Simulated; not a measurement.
# BRh3Ho, r2SCAN: a self-consistent calculation at fixed positions

Program: an electronic-structure code (development build), plane waves with its own PAW datasets. The cell is strained, with displaced atoms. It was generated, and needn't be a real material.

## Input

Lengths are in Å, energies in eV and positions fractional. Keys for the starting density, mixing and convergence are left out.

```yaml
crystal:
  lattice:
    - [4.299858, -0.02044, -0.036569]
    - [-0.02044, 4.024044, 0.053697]
    - [-0.036569, 0.053697, 4.129829]
  atoms:
    - { symbol: B, position: [0.492788, 0.523909, 0.51899] }
    - { symbol: Rh, position: [0.038868, 0.474376, 0.480058] }
    - { symbol: Rh, position: [0.438099, 0.967, 0.460736] }
    - { symbol: Rh, position: [0.527478, 0.53389, 0.991399] }
    - { symbol: Ho, position: [0.998326, 0.044957, 0.014657] }
kpoints:
  mp_grid: { grid: [4, 5, 4], shift: [0.0, 0.5, 0.5] }
magnetization:
  spin_polarized: true
scf:
  occupations: { method: fermi_dirac }
hamiltonian:
  pseudopotentials: { kind: paw }
  xc: r2scan
basis:
  ecutwfc: 500
```

## Result

- Free energy: -30736.8283 eV per cell, -6147.3657 eV per atom (its zero depends on the PAW datasets)
- Energy extrapolated to zero smearing: -30736.7731 eV per cell
- Valence electrons: 75
- k-points at the start of the run: 40
- Spin: collinear
- Total spin moment of the cell: about 4.0 μB

Electrons near each atom are the smooth valence density's integral over a sphere (radii in Å: B 1.15, Rh 1.40, Ho 1.40). The spheres may overlap, only waves up to 11 Å⁻¹ are summed, and the values aren't ionic charges. The spin moments are the program's own, from other spheres that don't overlap.

| Atom | Electrons | Spin moment, μB |
|---|---|---|
| B 1 | 3.83 | 0.00 |
| Rh 2 | 16.65 | -0.01 |
| Rh 3 | 16.83 | -0.01 |
| Rh 4 | 16.62 | -0.01 |
| Ho 5 | 19.03 | 3.96 |

Long-wave Fourier components of the smooth valence density, as its integral over the cell times exp(-iG·r), in electrons:

| h k l | d, Å | Re | Im |
|---|---|---|---|
| 1 0 0 | 4.299 | 1.72 | -6.00 |
| 0 0 1 | 4.128 | 1.39 | -5.42 |
| 0 1 0 | 4.023 | 0.54 | -0.78 |
| 1 0 -1 | 3.004 | 4.85 | 9.52 |
| 1 0 1 | 2.953 | 2.00 | 7.62 |
| 1 -1 0 | 2.951 | 4.41 | 6.87 |
| 1 1 0 | 2.924 | 4.54 | -12.7 |
| 0 1 1 | 2.920 | 3.77 | -5.24 |
| 0 1 -1 | 2.844 | 4.02 | 0.98 |
| 1 -1 -1 | 2.437 | 34.6 | -1.25 |
| 1 1 1 | 2.394 | 31.8 | 0.22 |
| 1 1 -1 | 2.378 | 34.0 | -4.45 |
| 1 -1 1 | 2.366 | 34.1 | 4.02 |
| 2 0 0 | 2.150 | 29.5 | -0.57 |

This state isn't known to be the ground state. An open f shell has many self-consistent states, and a run often ends in a higher one.
